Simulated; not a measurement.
# Ir3PrB2, r2SCAN: a self-consistent calculation at fixed positions

Program: an electronic-structure code (development build), plane waves with its own PAW datasets. The cell is strained, with displaced atoms. It was generated, and needn't be a real material.

## Input

Lengths are in Å, energies in eV and positions fractional. Keys for the starting density, mixing and convergence are left out.

```yaml
crystal:
  lattice:
    - [2.627606, 4.819421, -0.098884]
    - [-2.623806, 4.817227, -0.057613]
    - [-0.023241, -0.05088, 3.05247]
  atoms:
    - { symbol: Ir, position: [0.507634, 0.501367, 0.478375] }
    - { symbol: Ir, position: [0.500372, 0.006486, 0.492096] }
    - { symbol: Ir, position: [0.990969, 0.522166, 0.512376] }
    - { symbol: Pr, position: [0.00201, 0.020096, 0.998372] }
    - { symbol: B, position: [0.356817, 0.28935, 0.99212] }
    - { symbol: B, position: [0.66463, 0.675298, 0.018836] }
kpoints:
  mp_grid: { grid: [4, 4, 6], shift: [0.5, 0.0, 0.5] }
magnetization:
  spin_polarized: false
scf:
  occupations: { method: fermi_dirac, width: 0.0128 }
  lower_state_search: standard
hamiltonian:
  pseudopotentials: { kind: paw }
  xc: r2scan
basis:
  ecutwfc: 500
```

## Result

- Free energy: -43110.2499 eV per cell, -7185.0416 eV per atom (its zero depends on the PAW datasets)
- Energy extrapolated to zero smearing: -43110.2452 eV per cell
- Valence electrons: 70
- k-points at the start of the run: 48
- Spin: not polarised

Electrons near each atom are the smooth valence density's integral over a sphere (radii in Å: Ir 1.40, Pr 1.40, B 1.15). The spheres may overlap, only waves up to 11 Å⁻¹ are summed, and the values aren't ionic charges.

| Atom | Electrons |
|---|---|
| Ir 1 | 16.37 |
| Ir 2 | 16.79 |
| Ir 3 | 16.49 |
| Pr 4 | 10.62 |
| B 5 | 3.41 |
| B 6 | 3.40 |

Long-wave Fourier components of the smooth valence density, as the integral over the cell of the density times exp(-iG·r), in electrons:

| h k l | d, Å | Re | Im |
|---|---|---|---|
| 1 1 0 | 4.816 | -7.14 | -0.43 |
| 1 0 0 | 4.611 | -6.99 | 1.50 |
| 0 1 0 | 4.610 | -6.01 | 0.14 |
| 0 0 1 | 3.051 | -21.8 | -1.15 |
| 2 1 0 | 2.740 | -2.04 | 0.00 |
| 1 2 0 | 2.739 | -2.54 | -1.49 |
| 1 -1 0 | 2.626 | -2.16 | -2.30 |
| 1 1 -1 | 2.617 | 12.0 | 0.07 |
| 1 0 -1 | 2.579 | 11.3 | -3.21 |
| 0 1 -1 | 2.547 | 11.5 | -1.66 |
| 0 1 1 | 2.542 | 11.6 | -1.32 |
| 1 1 1 | 2.540 | 11.0 | -2.47 |
| 1 0 1 | 2.511 | 11.2 | 1.40 |
| 2 2 0 | 2.408 | 25.9 | -3.89 |

This state isn't known to be the ground state. Spin polarisation was switched off, and a magnetic state may lie much lower.
